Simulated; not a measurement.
# Sb2Pb2Te2S3, ωPBEh: a self-consistent calculation at fixed positions

Program: an electronic-structure code (development build), plane waves with its own PAW datasets. The cell is a known structure type with other elements put in, at an estimated volume. It was generated, and needn't be a real material.

## Input

Lengths are in Å, energies in eV and positions fractional. Keys for the starting density, mixing and convergence are left out.

```yaml
crystal:
  lattice:
    - [2.082411, 3.60684, 0.0]
    - [-2.082411, 3.60684, 0.0]
    - [0.0, 0.0, 16.572803]
  atoms:
    - { symbol: Sb, position: [0.0, 0.0, 0.19477] }
    - { symbol: Sb, position: [0.0, 0.0, 0.80523] }
    - { symbol: Pb, position: [0.33333, 0.33334, 0.60123] }
    - { symbol: Pb, position: [0.66667, 0.66666, 0.39877] }
    - { symbol: Te, position: [0.33333, 0.33334, 0.9106] }
    - { symbol: Te, position: [0.66667, 0.66666, 0.0894] }
    - { symbol: S, position: [0.33333, 0.33334, 0.29817] }
    - { symbol: S, position: [0.66667, 0.66666, 0.70183] }
    - { symbol: S, position: [0.0, 0.0, 0.5] }
kpoints:
  mp_grid: { grid: [3, 3, 1], shift: [0, 0, 0] }
magnetization:
  spin_polarized: false
scf:
  occupations: { method: fermi_dirac, width: 0.0469 }
hamiltonian:
  pseudopotentials: { kind: paw }
  xc: wpbeh
basis:
  ecutwfc: 420
```

## Result

The hybrid ran on the mesh above. Its free energy and density were then corrected to a 5×5×1 mesh, by adding the change that a PBE run showed between the two meshes.

- Free energy: -53440.8267 eV per cell, -5937.8696 eV per atom (its zero depends on the PAW datasets)
- Valence electrons: 108
- k-points at the start of the run: 3
- Spin: not polarised

Electrons near each atom are the smooth valence density's integral over a sphere (radii in Å: Sb 1.40, Pb 1.40, Te 1.40, S 1.32). The spheres may overlap, only waves up to 11 Å⁻¹ are summed, and the values aren't ionic charges.

| Atom | Electrons |
|---|---|
| Sb 1 | 12.85 |
| Sb 2 | 12.85 |
| Pb 3 | 11.86 |
| Pb 4 | 11.86 |
| Te 5 | 14.05 |
| Te 6 | 14.05 |
| S 7 | 5.27 |
| S 8 | 5.27 |
| S 9 | 5.31 |

Long-wave Fourier components of the smooth valence density, as its integral over the cell times exp(-iG·r), in electrons:

| h k l | d, Å | Re | Im |
|---|---|---|---|
| 0 0 1 | 16.573 | 5.21 | 0.00 |
| 0 0 2 | 8.286 | -4.38 | 0.00 |
| 0 0 3 | 5.524 | -14.2 | 0.00 |
| 0 0 4 | 4.143 | -20.0 | 0.00 |
| 0 1 0 | 3.607 | 0.54 | 0.00 |
| 1 0 0 | 3.607 | 0.54 | 0.00 |
| 1 1 0 | 3.607 | 0.54 | 0.00 |
| 0 1 1 | 3.524 | 15.4 | 0.00 |
| 0 1 -1 | 3.524 | -10.9 | 0.00 |
| 1 0 1 | 3.524 | 15.4 | 0.00 |
| 1 0 -1 | 3.524 | -10.9 | 0.00 |
| 1 1 1 | 3.524 | -10.9 | 0.00 |
| 1 1 -1 | 3.524 | 15.4 | 0.00 |
| 0 0 5 | 3.315 | 6.54 | 0.00 |

This state isn't known to be the ground state.
